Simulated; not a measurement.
# Au4Br4, r2SCAN: a self-consistent calculation at fixed positions

Program: an electronic-structure code (development build), plane waves with its own PAW datasets. The cell is a crystal's, with a point defect. It was generated, and needn't be a real material.

## Input

Lengths are in Å, energies in eV and positions fractional. Keys for the starting density, mixing and convergence are left out.

```yaml
crystal:
  lattice:
    - [4.255242, 0.155503, -0.004286]
    - [0.155503, 4.211327, 0.048523]
    - [-0.012118, 0.137187, 11.706562]
  atoms:
    - { symbol: Au, position: [0.261238, 0.235142, 0.15229] }
    - { symbol: Br, position: [0.254449, 0.245614, 0.658736] }
    - { symbol: Br, position: [0.745842, 0.759522, 0.34001] }
    - { symbol: Br, position: [0.750504, 0.757874, 0.844067] }
    - { symbol: Au, position: [0.000213, 0.007403, 0.996954] }
    - { symbol: Br, position: [0.501435, 0.004981, 0.496618] }
    - { symbol: Au, position: [0.490853, 0.5001, 0.004061] }
    - { symbol: Au, position: [0.989689, 0.512621, 0.50151] }
kpoints:
  mp_grid: { grid: [4, 4, 2], shift: [0.5, 0.5, 0.5] }
magnetization:
  spin_polarized: false
scf:
  occupations: { method: fermi_dirac, width: 0.011 }
  lower_state_search: "off"
hamiltonian:
  pseudopotentials: { kind: paw }
  xc: r2scan
basis:
  ecutwfc: 500
```

## Result

- Free energy: -63821.9597 eV per cell, -7977.7450 eV per atom (its zero depends on the PAW datasets)
- Energy extrapolated to zero smearing: -63821.9597 eV per cell
- Valence electrons: 104
- k-points at the start of the run: 16
- Spin: not polarised

Electrons near each atom are the smooth valence density's integral over a sphere (radii in Å: Au 1.40, Br 1.40). The spheres may overlap, only waves up to 11 Å⁻¹ are summed, and the values aren't ionic charges.

| Atom | Electrons |
|---|---|
| Au 1 | 18.07 |
| Br 2 | 6.23 |
| Br 3 | 6.29 |
| Br 4 | 6.25 |
| Au 5 | 18.01 |
| Br 6 | 6.27 |
| Au 7 | 18.05 |
| Au 8 | 18.01 |

Long-wave Fourier components of the smooth valence density, as its integral over the cell times exp(-iG·r), in electrons:

| h k l | d, Å | Re | Im |
|---|---|---|---|
| 0 0 1 | 11.704 | 19.0 | -9.59 |
| 0 0 2 | 5.852 | 42.9 | -10.9 |
| 1 0 0 | 4.247 | 9.10 | -10.1 |
| 0 1 0 | 4.202 | -8.35 | -9.85 |
| 1 0 -1 | 3.996 | -2.44 | -9.36 |
| 1 0 1 | 3.988 | -18.7 | -5.99 |
| 0 1 1 | 3.985 | 2.71 | -8.11 |
| 0 1 -1 | 3.926 | 18.8 | -6.89 |
| 0 0 3 | 3.901 | 0.43 | -3.19 |
| 0 1 2 | 3.452 | -31.9 | 3.89 |
| 1 0 -2 | 3.442 | 31.8 | 1.34 |
| 1 0 2 | 3.432 | -11.8 | 4.66 |
| 0 1 -2 | 3.376 | 11.2 | 2.53 |
| 1 1 0 | 3.103 | -11.7 | 0.41 |

This state isn't known to be the ground state.
